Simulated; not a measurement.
# B2Er, PBE: a self-consistent calculation at fixed positions

Program: an electronic-structure code (development build), plane waves with its own PAW datasets. The cell is a slab in vacuum. It was generated, and needn't be a real material.

## Input

Lengths are in Å, energies in eV and positions fractional. Keys for the starting density, mixing and convergence are left out.

```yaml
crystal:
  lattice:
    - [3.233945, 0.0, 0.0]
    - [1.657041, -2.818757, 0.0]
    - [0.0, 0.0, 13.732107]
  atoms:
    - { symbol: B, position: [0.334257, 0.353257, 0.065553] }
    - { symbol: B, position: [0.701289, 0.665421, 0.071575] }
    - { symbol: Er, position: [0.02703, 0.970122, 0.210558] }
kpoints:
  mp_grid: { grid: [6, 6, 1], shift: [0.5, 0.5, 0.0] }
magnetization:
  spin_polarized: false
scf:
  occupations: { method: fermi_dirac }
  lower_state_search: "off"
hamiltonian:
  pseudopotentials: { kind: paw }
  xc: pbe
basis:
  ecutwfc: 420
```

## Result

- Free energy: -12396.3365 eV per cell, -4132.1122 eV per atom (its zero depends on the PAW datasets)
- Energy extrapolated to zero smearing: -12396.0792 eV per cell
- Valence electrons: 28
- k-points at the start of the run: 18
- Spin: not polarised

Electrons near each atom are the smooth valence density's integral over a sphere (radii in Å: B 1.15, Er 1.40). The spheres may overlap, only waves up to 11 Å⁻¹ are summed, and the values aren't ionic charges.

| Atom | Electrons |
|---|---|
| B 1 | 2.77 |
| B 2 | 2.82 |
| Er 3 | 20.19 |

Long-wave Fourier components of the smooth valence density, as its integral over the cell times exp(-iG·r), in electrons:

| h k l | d, Å | Re | Im |
|---|---|---|---|
| 0 0 1 | 13.732 | 10.6 | -23.2 |
| 0 0 2 | 6.866 | -14.1 | -13.5 |
| 0 0 3 | 4.577 | -11.1 | 9.03 |
| 0 0 4 | 3.433 | 8.01 | 10.1 |
| 1 1 0 | 2.822 | 12.7 | 0.44 |
| 0 1 0 | 2.819 | 12.3 | 2.71 |
| 1 0 0 | 2.788 | 12.8 | -2.21 |
| 1 1 1 | 2.764 | 2.57 | -12.5 |
| 1 1 -1 | 2.764 | 1.99 | 13.0 |
| 0 1 1 | 2.761 | 4.72 | -11.8 |
| 0 1 -1 | 2.761 | -0.41 | 13.2 |
| 0 0 5 | 2.746 | 11.6 | -6.40 |
| 1 0 1 | 2.732 | 0.41 | -13.1 |
| 1 0 -1 | 2.732 | 4.70 | 12.2 |

This state isn't known to be the ground state.
